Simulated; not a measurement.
# Mg2Ba2Si2, a composed functional: a self-consistent calculation at fixed positions

Program: an electronic-structure code (development build), plane waves with its own PAW datasets. The cell is strained, with displaced atoms. It was generated, and needn't be a real material.

## Input

Lengths are in Å, energies in eV and positions fractional. Keys for the starting density, mixing and convergence are left out.

```yaml
crystal:
  lattice:
    - [4.68787, 0.035711, 0.038697]
    - [0.035711, 4.550974, -0.046452]
    - [0.066062, -0.079301, 7.869056]
  atoms:
    - { symbol: Mg, position: [0.002481, 0.007801, 0.004153] }
    - { symbol: Mg, position: [0.486524, 0.551034, 0.014668] }
    - { symbol: Ba, position: [0.524099, 0.049988, 0.683085] }
    - { symbol: Ba, position: [0.918191, 0.526224, 0.335479] }
    - { symbol: Si, position: [0.483834, 0.034162, 0.179447] }
    - { symbol: Si, position: [0.005875, 0.503981, 0.798794] }
kpoints:
  mp_grid: { grid: [4, 4, 3], shift: [0.0, 0.0, 0.5] }
magnetization:
  spin_polarized: false
scf:
  occupations: { method: gaussian, width: 0.0532 }
  lower_state_search: "off"
hamiltonian:
  pseudopotentials: { kind: paw }
  xc: { exchange: { b88: 0.68, pbe: 0.32 }, correlation: pbe }
basis:
  ecutwfc: 420
```

## Result

- Free energy: -17059.4834 eV per cell, -2843.2472 eV per atom (its zero depends on the PAW datasets)
- Energy extrapolated to zero smearing: -17059.4834 eV per cell
- Valence electrons: 48
- k-points at the start of the run: 26
- Spin: not polarised

Electrons near each atom are the smooth valence density's integral over a sphere (radii in Å: Mg 1.40, Ba 1.40, Si 1.40). The spheres may overlap, only waves up to 11 Å⁻¹ are summed, and the values aren't ionic charges.

| Atom | Electrons |
|---|---|
| Mg 1 | 9.03 |
| Mg 2 | 9.06 |
| Ba 3 | 7.40 |
| Ba 4 | 7.40 |
| Si 5 | 3.28 |
| Si 6 | 3.17 |

Long-wave Fourier components of the smooth valence density, as the integral over the cell of the density times exp(-iG·r), in electrons:

| h k l | d, Å | Re | Im |
|---|---|---|---|
| 0 0 1 | 7.867 | 13.6 | -0.45 |
| 1 0 0 | 4.687 | -0.71 | 2.71 |
| 0 1 0 | 4.550 | 0.17 | 0.87 |
| 1 0 1 | 4.057 | 0.87 | -6.70 |
| 1 0 -1 | 3.997 | -1.75 | 1.60 |
| 0 1 -1 | 3.974 | -0.68 | -3.32 |
| 0 0 2 | 3.933 | 6.62 | -1.60 |
| 0 1 1 | 3.904 | 3.18 | 7.55 |
| 1 1 0 | 3.291 | 4.36 | -1.55 |
| 1 -1 0 | 3.239 | 4.49 | -0.32 |
| 1 1 -1 | 3.039 | 18.8 | -1.20 |
| 1 0 2 | 3.038 | -0.49 | 5.91 |
| 1 1 1 | 3.033 | 13.7 | -2.99 |
| 1 -1 1 | 3.023 | 14.3 | 2.58 |

This state isn't known to be the ground state.
